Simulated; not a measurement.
# Cd2Ti2O6, PBE +U: a self-consistent calculation at fixed positions

Program: an electronic-structure code (development build), plane waves with its own PAW datasets. The cell matches entry 1010902 of the Crystallography Open Database, at 1.007 times its volume per atom.

## Input

Lengths are in Å, energies in eV and positions fractional. Keys for the starting density, mixing and convergence are left out.

```yaml
crystal:
  lattice:
    - [3.75827713, 0.0, 0.0]
    - [0.0, 3.75827713, 0.0]
    - [0.0, 0.0, 7.51655426]
  atoms:
    - { symbol: Cd, position: [0.0, 0.0, 0.0] }
    - { symbol: Cd, position: [0.0, 0.0, 0.5] }
    - { symbol: Ti, position: [0.5, 0.5, 0.25] }
    - { symbol: Ti, position: [0.5, 0.5, 0.75] }
    - { symbol: O, position: [0.0, 0.0, 0.25] }
    - { symbol: O, position: [0.0, 0.0, 0.75] }
    - { symbol: O, position: [0.5, 0.0, 0.0] }
    - { symbol: O, position: [0.5, 0.0, 0.5] }
    - { symbol: O, position: [0.0, 0.5, 0.0] }
    - { symbol: O, position: [0.0, 0.5, 0.5] }
kpoints:
  mp_grid: { grid: [5, 5, 3], shift: [0.5, 0.5, 0.0] }
magnetization:
  spin_polarized: true
scf:
  occupations: { method: fermi_dirac }
hamiltonian:
  pseudopotentials: { kind: paw }
  xc: pbe
  hubbard:
    projectors: atomic
    sites: [{ species: Ti, l: d, u: 5.54, j: 0.41 }]
basis:
  ecutwfc: 420
```

## Result

- Free energy: -24891.5571 eV per cell, -2489.1557 eV per atom (its zero depends on the PAW datasets)
- Energy extrapolated to zero smearing: -24891.5031 eV per cell
- Valence electrons: 100
- k-points at the start of the run: 12
- Spin: collinear
- Total spin moment of the cell: about 3.6 μB

Electrons near each atom are the smooth valence density's integral over a sphere (radii in Å: Cd 1.40, Ti 1.40, O 0.95). The spheres may overlap, only waves up to 11 Å⁻¹ are summed, and the values aren't ionic charges. The spin moments are the program's own, from other spheres that don't overlap.

| Atom | Electrons | Spin moment, μB |
|---|---|---|
| Cd 1 | 20.78 | 0.00 |
| Cd 2 | 20.78 | 0.00 |
| Ti 3 | 10.31 | 1.62 |
| Ti 4 | 10.31 | 1.62 |
| O 5 | 5.82 | -0.03 |
| O 6 | 5.82 | -0.03 |
| O 7 | 5.81 | -0.03 |
| O 8 | 5.81 | -0.03 |
| O 9 | 5.81 | -0.03 |
| O 10 | 5.81 | -0.03 |

Long-wave Fourier components of the smooth valence density, as the integral over the cell of the density times exp(-iG·r), in electrons:

| h k l | d, Å | Re | Im |
|---|---|---|---|
| 0 0 2 | 3.758 | 23.5 | 0.00 |
| 0 1 0 | 3.758 | 23.6 | 0.00 |
| 1 0 0 | 3.758 | 23.6 | 0.00 |
| 0 1 2 | 2.658 | 29.2 | 0.00 |
| 0 1 -2 | 2.658 | 29.2 | 0.00 |
| 1 0 2 | 2.658 | 29.2 | 0.00 |
| 1 0 -2 | 2.658 | 29.2 | 0.00 |
| 1 1 0 | 2.658 | 29.2 | 0.00 |
| 1 -1 0 | 2.658 | 29.2 | 0.00 |
| 1 1 2 | 2.170 | -10.7 | 0.00 |
| 1 1 -2 | 2.170 | -10.7 | 0.00 |
| 1 -1 2 | 2.170 | -10.7 | 0.00 |
| 1 -1 -2 | 2.170 | -10.7 | 0.00 |
| 0 0 4 | 1.879 | 43.0 | 0.00 |

This state isn't known to be the ground state.
